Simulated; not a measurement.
# Y2Be2O6, PBE: a self-consistent calculation at fixed positions

Program: an electronic-structure code (development build), plane waves with its own PAW datasets. The cell is a known structure type with other elements put in, then strained and with its atoms displaced. It was generated, and needn't be a real material.

## Input

Lengths are in Å, energies in eV and positions fractional. Keys for the starting density, mixing and convergence are left out.

```yaml
crystal:
  lattice:
    - [1.71226, 3.12604, -0.009523]
    - [-1.769113, 3.158864, 0.005971]
    - [-0.044293, -0.005864, 10.32329]
  atoms:
    - { symbol: "Y", position: [0.007917, 0.992184, 0.999683] }
    - { symbol: "Y", position: [0.998592, 0.005311, 0.500873] }
    - { symbol: Be, position: [0.333853, 0.339449, 0.250428] }
    - { symbol: Be, position: [0.651024, 0.679342, 0.75218] }
    - { symbol: O, position: [0.999322, 0.993112, 0.250581] }
    - { symbol: O, position: [0.995267, 0.996926, 0.750794] }
    - { symbol: O, position: [0.333998, 0.341321, 0.07884] }
    - { symbol: O, position: [0.667407, 0.65501, 0.574995] }
    - { symbol: O, position: [0.332256, 0.342393, 0.420819] }
    - { symbol: O, position: [0.672693, 0.661413, 0.923788] }
kpoints:
  mp_grid: { grid: [6, 6, 2], shift: [0.0, 0.0, 0.5] }
magnetization:
  spin_polarized: false
scf:
  occupations: { method: fermi_dirac }
  lower_state_search: "off"
hamiltonian:
  pseudopotentials: { kind: paw }
  xc: pbe
basis:
  ecutwfc: 420
```

## Result

- Free energy: -11295.8822 eV per cell, -1129.5882 eV per atom (its zero depends on the PAW datasets)
- Energy extrapolated to zero smearing: -11295.7225 eV per cell
- Valence electrons: 62
- k-points at the start of the run: 36
- Spin: not polarised

Electrons near each atom are the smooth valence density's integral over a sphere (radii in Å: Y 1.40, Be 1.31, O 0.95). The spheres may overlap, only waves up to 11 Å⁻¹ are summed, and the values aren't ionic charges.

| Atom | Electrons |
|---|---|
| Y 1 | 9.28 |
| Y 2 | 9.29 |
| Be 3 | 2.38 |
| Be 4 | 2.23 |
| O 5 | 5.53 |
| O 6 | 5.54 |
| O 7 | 5.74 |
| O 8 | 5.74 |
| O 9 | 5.74 |
| O 10 | 5.75 |

Long-wave Fourier components of the smooth valence density, as its integral over the cell times exp(-iG·r), in electrons:

| h k l | d, Å | Re | Im |
|---|---|---|---|
| 0 0 1 | 10.323 | 0.01 | -0.15 |
| 0 0 2 | 5.162 | 15.4 | 0.14 |
| 0 0 3 | 3.441 | -0.12 | 0.07 |
| 1 1 0 | 3.142 | 11.3 | 0.41 |
| 0 1 0 | 3.069 | 9.49 | 0.41 |
| 1 0 0 | 3.021 | 10.3 | 0.00 |
| 1 1 -1 | 3.007 | -8.59 | 0.24 |
| 1 1 1 | 3.005 | 8.10 | 0.33 |
| 0 1 1 | 2.947 | -7.52 | 0.69 |
| 0 1 -1 | 2.936 | 7.82 | 0.30 |
| 1 0 -1 | 2.906 | 8.12 | -0.40 |
| 1 0 1 | 2.893 | -7.93 | -0.05 |
| 1 1 -2 | 2.685 | -2.96 | -0.52 |
| 1 1 2 | 2.682 | -3.13 | -0.98 |

This state isn't known to be the ground state.
